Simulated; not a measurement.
# Ca3SeP, PBE with spin-orbit coupling: a self-consistent calculation at fixed positions

Program: an electronic-structure code (development build), plane waves with its own PAW datasets. The cell is a known structure type with other elements put in, then strained and with its atoms displaced. It was generated, and needn't be a real material.

## Input

Lengths are in Å, energies in eV and positions fractional. Keys for the starting density, mixing and convergence are left out.

```yaml
crystal:
  lattice:
    - [4.932473, -0.000173, -0.010944]
    - [-0.000173, 4.974615, -0.104509]
    - [-0.010944, -0.104509, 4.944574]
  atoms:
    - { symbol: Ca, position: [0.004208, 0.505438, 0.460293] }
    - { symbol: Ca, position: [0.511088, 0.986731, 0.51449] }
    - { symbol: Ca, position: [0.513664, 0.5103, 0.94524] }
    - { symbol: Se, position: [0.516708, 0.528543, 0.476628] }
    - { symbol: P, position: [0.996975, 0.980515, 0.999779] }
kpoints:
  mp_grid: { grid: [4, 4, 4], shift: [0.0, 0.5, 0.0] }
magnetization:
  noncollinear: true
  spin_orbit: true
scf:
  occupations: { method: cold, width: 0.0156 }
hamiltonian:
  pseudopotentials: { kind: paw_fr }
  xc: pbe
basis:
  ecutwfc: 420
```

## Result

- Free energy: -11676.9699 eV per cell, -2335.3940 eV per atom (its zero depends on the PAW datasets)
- Energy extrapolated to zero smearing: -11676.9698 eV per cell
- Valence electrons: 51
- k-points at the start of the run: 32
- Spin: spinor wavefunctions, with every site's spin moment under 0.01 μB

Electrons near each atom are the smooth valence density's integral over a sphere (radii in Å: Ca 1.40, Se 1.40, P 1.39). The spheres may overlap, only waves up to 11 Å⁻¹ are summed, and the values aren't ionic charges.

| Atom | Electrons |
|---|---|
| Ca 1 | 8.76 |
| Ca 2 | 8.81 |
| Ca 3 | 8.79 |
| Se 4 | 15.80 |
| P 5 | 4.15 |

Long-wave Fourier components of the smooth valence density, as its integral over the cell times exp(-iG·r), in electrons:

| h k l | d, Å | Re | Im |
|---|---|---|---|
| 0 1 0 | 4.971 | -17.7 | 4.34 |
| 0 0 1 | 4.941 | -17.9 | -0.60 |
| 1 0 0 | 4.932 | -17.8 | 2.52 |
| 0 1 -1 | 3.581 | 8.02 | -3.95 |
| 1 -1 0 | 3.502 | 8.21 | 1.44 |
| 1 1 0 | 3.501 | 7.61 | -3.71 |
| 1 0 -1 | 3.499 | 8.63 | 1.55 |
| 1 0 1 | 3.483 | 8.44 | -3.49 |
| 0 1 1 | 3.433 | 8.13 | -0.45 |
| 1 1 -1 | 2.902 | 7.32 | 1.00 |
| 1 -1 1 | 2.893 | 6.90 | -0.70 |
| 1 -1 -1 | 2.822 | 6.50 | -2.95 |
| 1 1 1 | 2.813 | 6.84 | 3.30 |
| 0 2 0 | 2.486 | 23.9 | -3.36 |

This state isn't known to be the ground state.
